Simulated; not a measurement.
# Sm3Pd3Bi3, a composed functional: a self-consistent calculation at fixed positions

Program: an electronic-structure code (development build), plane waves with its own PAW datasets. The cell is a known structure type with other elements put in, at an estimated volume. It was generated, and needn't be a real material.

## Input

Lengths are in Å, energies in eV and positions fractional. Keys for the starting density, mixing and convergence are left out.

```yaml
crystal:
  lattice:
    - [7.877604, 0.0, 0.0]
    - [-3.938802, 6.822205, 0.0]
    - [0.0, 0.0, 3.886703]
  atoms:
    - { symbol: Sm, position: [0.585, 0.0, 0.5] }
    - { symbol: Sm, position: [0.415, 0.415, 0.5] }
    - { symbol: Sm, position: [0.0, 0.585, 0.5] }
    - { symbol: Pd, position: [0.0, 0.0, 0.5] }
    - { symbol: Bi, position: [0.245, 0.0, 0.0] }
    - { symbol: Bi, position: [0.755, 0.755, 0.0] }
    - { symbol: Bi, position: [0.0, 0.245, 0.0] }
    - { symbol: Pd, position: [0.3333, 0.6667, 0.0] }
    - { symbol: Pd, position: [0.6667, 0.3333, 0.0] }
kpoints:
  mp_grid: { grid: [3, 3, 5], shift: [0.0, 0.0, 0.5] }
magnetization:
  spin_polarized: false
scf:
  occupations: { method: cold, width: 0.154 }
  lower_state_search: "off"
hamiltonian:
  pseudopotentials: { kind: paw }
  xc: { exchange: { rpbe: 0.21, rpw86: 0.79 }, correlation: vwn5 }
basis:
  ecutwfc: 420
```

## Result

- Free energy: -83980.0520 eV per cell, -9331.1169 eV per atom (its zero depends on the PAW datasets)
- Energy extrapolated to zero smearing: -83980.0955 eV per cell
- Valence electrons: 147
- k-points at the start of the run: 12
- Spin: not polarised

Electrons near each atom are the smooth valence density's integral over a sphere (radii in Å: Sm 1.40, Pd 1.40, Bi 1.40). The spheres may overlap, only waves up to 11 Å⁻¹ are summed, and the values aren't ionic charges.

| Atom | Electrons |
|---|---|
| Sm 1 | 13.79 |
| Sm 2 | 13.80 |
| Sm 3 | 13.79 |
| Pd 4 | 17.60 |
| Bi 5 | 13.08 |
| Bi 6 | 13.08 |
| Bi 7 | 13.08 |
| Pd 8 | 17.38 |
| Pd 9 | 17.38 |

Long-wave Fourier components of the smooth valence density, as its integral over the cell times exp(-iG·r), in electrons:

| h k l | d, Å | Re | Im |
|---|---|---|---|
| 1 -1 0 | 6.822 | 3.80 | 0.00 |
| 0 1 0 | 6.822 | 3.82 | 0.00 |
| 1 0 0 | 6.822 | 3.82 | 0.00 |
| 2 -1 0 | 3.939 | 18.9 | -0.98 |
| 1 -2 0 | 3.939 | 18.9 | 0.98 |
| 1 1 0 | 3.939 | 18.9 | 0.97 |
| 0 0 1 | 3.887 | 11.7 | 0.00 |
| 2 -2 0 | 3.411 | 10.1 | 0.00 |
| 0 2 0 | 3.411 | 10.1 | 0.00 |
| 2 0 0 | 3.411 | 10.1 | 0.00 |
| 1 -1 1 | 3.377 | -9.12 | 0.00 |
| 1 -1 -1 | 3.377 | -9.12 | 0.00 |
| 0 1 1 | 3.377 | -9.11 | 0.00 |
| 0 1 -1 | 3.377 | -9.11 | 0.00 |

A later search on this cell and these settings reached a state 59 meV per atom lower, so the state above isn't the ground state.
